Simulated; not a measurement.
# Sr4Mg4, PBE: a self-consistent calculation at fixed positions

Program: an electronic-structure code (development build), plane waves with its own PAW datasets. The cell is strained, with displaced atoms. It was generated, and needn't be a real material.

## Input

Lengths are in Å, energies in eV and positions fractional. Keys for the starting density, mixing and convergence are left out.

```yaml
crystal:
  lattice:
    - [7.645019, 3.890868, -0.117814]
    - [-0.062818, 7.907372, 0.215608]
    - [-0.112809, 0.107804, 3.938981]
  atoms:
    - { symbol: Sr, position: [0.258449, 0.121788, 0.475243] }
    - { symbol: Sr, position: [0.296831, 0.598634, 0.513204] }
    - { symbol: Sr, position: [0.739512, 0.386696, 0.588591] }
    - { symbol: Sr, position: [0.757874, 0.848471, 0.551827] }
    - { symbol: Mg, position: [0.013642, 0.990417, 0.018417] }
    - { symbol: Mg, position: [0.970094, 0.520128, 0.952294] }
    - { symbol: Mg, position: [0.535783, 0.249027, 0.034853] }
    - { symbol: Mg, position: [0.515959, 0.731441, 0.036335] }
kpoints:
  mp_grid: { grid: [3, 3, 5], shift: [0.5, 0.0, 0.5] }
magnetization:
  spin_polarized: false
scf:
  occupations: { method: fermi_dirac }
  lower_state_search: "off"
hamiltonian:
  pseudopotentials: { kind: paw }
  xc: pbe
basis:
  ecutwfc: 420
```

## Result

- Free energy: -21870.5522 eV per cell, -2733.8190 eV per atom (its zero depends on the PAW datasets)
- Energy extrapolated to zero smearing: -21870.4558 eV per cell
- Valence electrons: 80
- k-points at the start of the run: 23
- Spin: not polarised

Electrons near each atom are the smooth valence density's integral over a sphere (radii in Å: Sr 1.40, Mg 1.40). The spheres may overlap, only waves up to 11 Å⁻¹ are summed, and the values aren't ionic charges.

| Atom | Electrons |
|---|---|
| Sr 1 | 8.06 |
| Sr 2 | 8.11 |
| Sr 3 | 8.17 |
| Sr 4 | 8.13 |
| Mg 5 | 8.87 |
| Mg 6 | 8.95 |
| Mg 7 | 8.96 |
| Mg 8 | 8.99 |

Long-wave Fourier components of the smooth valence density, as its integral over the cell times exp(-iG·r), in electrons:

| h k l | d, Å | Re | Im |
|---|---|---|---|
| 1 0 0 | 7.666 | -3.05 | 4.35 |
| 0 1 0 | 7.061 | -3.26 | 2.10 |
| 1 1 0 | 6.982 | 2.01 | -2.43 |
| 1 -1 0 | 4.318 | 3.92 | -4.16 |
| 2 1 0 | 4.264 | -4.45 | -3.30 |
| 1 2 0 | 3.949 | 7.62 | -2.21 |
| 0 0 1 | 3.930 | 8.19 | 2.60 |
| 2 0 0 | 3.833 | 7.39 | 0.25 |
| 1 0 -1 | 3.581 | 6.99 | -0.57 |
| 0 1 1 | 3.548 | 0.00 | -4.37 |
| 0 2 0 | 3.530 | 0.90 | -2.92 |
| 2 2 0 | 3.491 | 3.50 | 3.48 |
| 1 1 1 | 3.457 | 2.57 | -2.26 |
| 1 0 1 | 3.418 | -2.89 | 8.24 |

This state isn't known to be the ground state.
